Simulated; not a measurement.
# O8Ge4, a composed functional: a self-consistent calculation at fixed positions

Program: an electronic-structure code (development build), plane waves with its own PAW datasets. The cell is disordered. It was generated, and needn't be a real material.

## Input

Lengths are in Å, energies in eV and positions fractional. Keys for the starting density, mixing and convergence are left out.

```yaml
crystal:
  lattice:
    - [5.278058, 0.427873, 0.593724]
    - [-0.525522, 4.05606, 0.515281]
    - [0.401506, -0.350098, 4.465494]
  atoms:
    - { symbol: O, position: [0.728607, 0.502163, 0.770212] }
    - { symbol: O, position: [0.738355, 0.184673, 0.219977] }
    - { symbol: O, position: [0.449342, 0.198643, 0.542034] }
    - { symbol: O, position: [0.353566, 0.137713, 0.068459] }
    - { symbol: O, position: [0.498164, 0.490241, 0.162044] }
    - { symbol: O, position: [0.445738, 0.590167, 0.663858] }
    - { symbol: O, position: [0.129397, 0.310505, 0.356686] }
    - { symbol: O, position: [0.491967, 0.886849, 0.293562] }
    - { symbol: Ge, position: [0.836386, 0.669488, 0.284995] }
    - { symbol: Ge, position: [0.065767, 0.344617, 0.885024] }
    - { symbol: Ge, position: [0.696692, 0.999074, 0.803473] }
    - { symbol: Ge, position: [0.139488, 0.861695, 0.588618] }
kpoints:
  mp_grid: { grid: [4, 5, 4], shift: [0.0, 0.0, 0.0] }
magnetization:
  spin_polarized: false
scf:
  occupations: { method: gaussian, width: 0.0343 }
  lower_state_search: "off"
hamiltonian:
  pseudopotentials: { kind: paw }
  xc: { exchange: b88, correlation: vwn5 }
basis:
  ecutwfc: 420
```

## Result

- Free energy: -21934.6498 eV per cell, -1827.8875 eV per atom (its zero depends on the PAW datasets)
- Energy extrapolated to zero smearing: -21934.6483 eV per cell
- Valence electrons: 104
- k-points at the start of the run: 42
- Spin: not polarised

Electrons near each atom are the smooth valence density's integral over a sphere (radii in Å: O 0.95, Ge 1.40). The spheres may overlap, only waves up to 11 Å⁻¹ are summed, and the values aren't ionic charges.

| Atom | Electrons |
|---|---|
| O 1 | 5.79 |
| O 2 | 5.79 |
| O 3 | 5.67 |
| O 4 | 5.67 |
| O 5 | 5.57 |
| O 6 | 5.66 |
| O 7 | 5.68 |
| O 8 | 5.73 |
| Ge 9 | 13.43 |
| Ge 10 | 13.52 |
| Ge 11 | 13.54 |
| Ge 12 | 13.57 |

Long-wave Fourier components of the smooth valence density, as the integral over the cell of the density times exp(-iG·r), in electrons:

| h k l | d, Å | Re | Im |
|---|---|---|---|
| 1 0 0 | 5.224 | -0.47 | 6.26 |
| 0 0 1 | 4.409 | -3.11 | 3.53 |
| 0 1 0 | 4.116 | 1.09 | -3.15 |
| 1 0 1 | 3.747 | 3.48 | 11.0 |
| 1 -1 0 | 3.300 | 1.24 | -0.86 |
| 1 1 0 | 3.170 | -12.7 | -0.06 |
| 1 0 -1 | 3.087 | -3.59 | 4.03 |
| 0 1 1 | 3.076 | -1.95 | -8.22 |
| 0 1 -1 | 2.946 | -6.82 | -18.3 |
| 1 1 1 | 2.781 | -12.3 | 7.35 |
| 1 -1 1 | 2.761 | -10.9 | 9.53 |
| 2 0 0 | 2.612 | -1.53 | -9.15 |
| 1 -1 -1 | 2.537 | 8.26 | 18.0 |
| 2 0 1 | 2.467 | 16.5 | -1.15 |

This state isn't known to be the ground state.
